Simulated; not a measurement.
# Bi2Mn2Ba, PBE0: a self-consistent calculation at fixed positions

Program: an electronic-structure code (development build), plane waves with its own PAW datasets. The cell is a known structure type with other elements put in, at an estimated volume. It was generated, and needn't be a real material.

## Input

Lengths are in Å, energies in eV and positions fractional. Keys for the starting density, mixing and convergence are left out.

```yaml
crystal:
  lattice:
    - [2.384125, 4.129422, 0.0]
    - [-2.384125, 4.129422, 0.0]
    - [0.0, 0.0, 8.064817]
  atoms:
    - { symbol: Bi, position: [0.3333, 0.3334, 0.2641] }
    - { symbol: Bi, position: [0.6667, 0.6666, 0.7359] }
    - { symbol: Mn, position: [0.3333, 0.3334, 0.6274], spin: 4.5 }
    - { symbol: Mn, position: [0.6667, 0.6666, 0.3726], spin: -4.5 }
    - { symbol: Ba, position: [0.0, 0.0, 0.0] }
kpoints:
  mp_grid: { grid: [4, 4, 3], shift: [0, 0, 0] }
magnetization:
  spin_polarized: true
scf:
  occupations: { method: gaussian, width: 0.0296 }
hamiltonian:
  pseudopotentials: { kind: paw }
  xc: pbe0
basis:
  ecutwfc: 420
```

## Result

- Free energy: -38546.9262 eV per cell, -7709.3852 eV per atom (its zero depends on the PAW datasets)
- Energy extrapolated to zero smearing: -38546.9262 eV per cell
- Valence electrons: 70
- k-points at the start of the run: 17
- Spin: collinear
- Total spin moment of the cell: about 0.0 μB

Electrons near each atom are the smooth valence density's integral over a sphere (radii in Å: Bi 1.40, Mn 1.40, Ba 1.40). The spheres may overlap, only waves up to 11 Å⁻¹ are summed, and the values aren't ionic charges. The spin moments are the program's own, from other spheres that don't overlap.

| Atom | Electrons | Spin moment, μB |
|---|---|---|
| Bi 1 | 13.07 | 0.01 |
| Bi 2 | 13.07 | -0.01 |
| Mn 3 | 13.79 | 4.57 |
| Mn 4 | 13.79 | -4.57 |
| Ba 5 | 7.36 | 0.00 |

Long-wave Fourier components of the smooth valence density, as the integral over the cell of the density times exp(-iG·r), in electrons:

| h k l | d, Å | Re | Im |
|---|---|---|---|
| 0 0 1 | 8.065 | -13.7 | 0.00 |
| 0 1 0 | 4.129 | -17.2 | 0.00 |
| 1 0 0 | 4.129 | -17.2 | 0.00 |
| 1 1 0 | 4.129 | -17.2 | 0.00 |
| 0 0 2 | 4.032 | -15.9 | 0.00 |
| 0 1 1 | 3.676 | 11.0 | 0.00 |
| 0 1 -1 | 3.676 | 15.9 | 0.00 |
| 1 0 1 | 3.676 | 10.9 | 0.00 |
| 1 0 -1 | 3.676 | 15.9 | 0.00 |
| 1 1 1 | 3.676 | 15.9 | 0.00 |
| 1 1 -1 | 3.676 | 10.9 | 0.00 |
| 0 1 2 | 2.885 | -4.15 | 0.00 |
| 0 1 -2 | 2.885 | 26.1 | 0.00 |
| 1 0 2 | 2.885 | -4.17 | 0.00 |

This state isn't known to be the ground state.
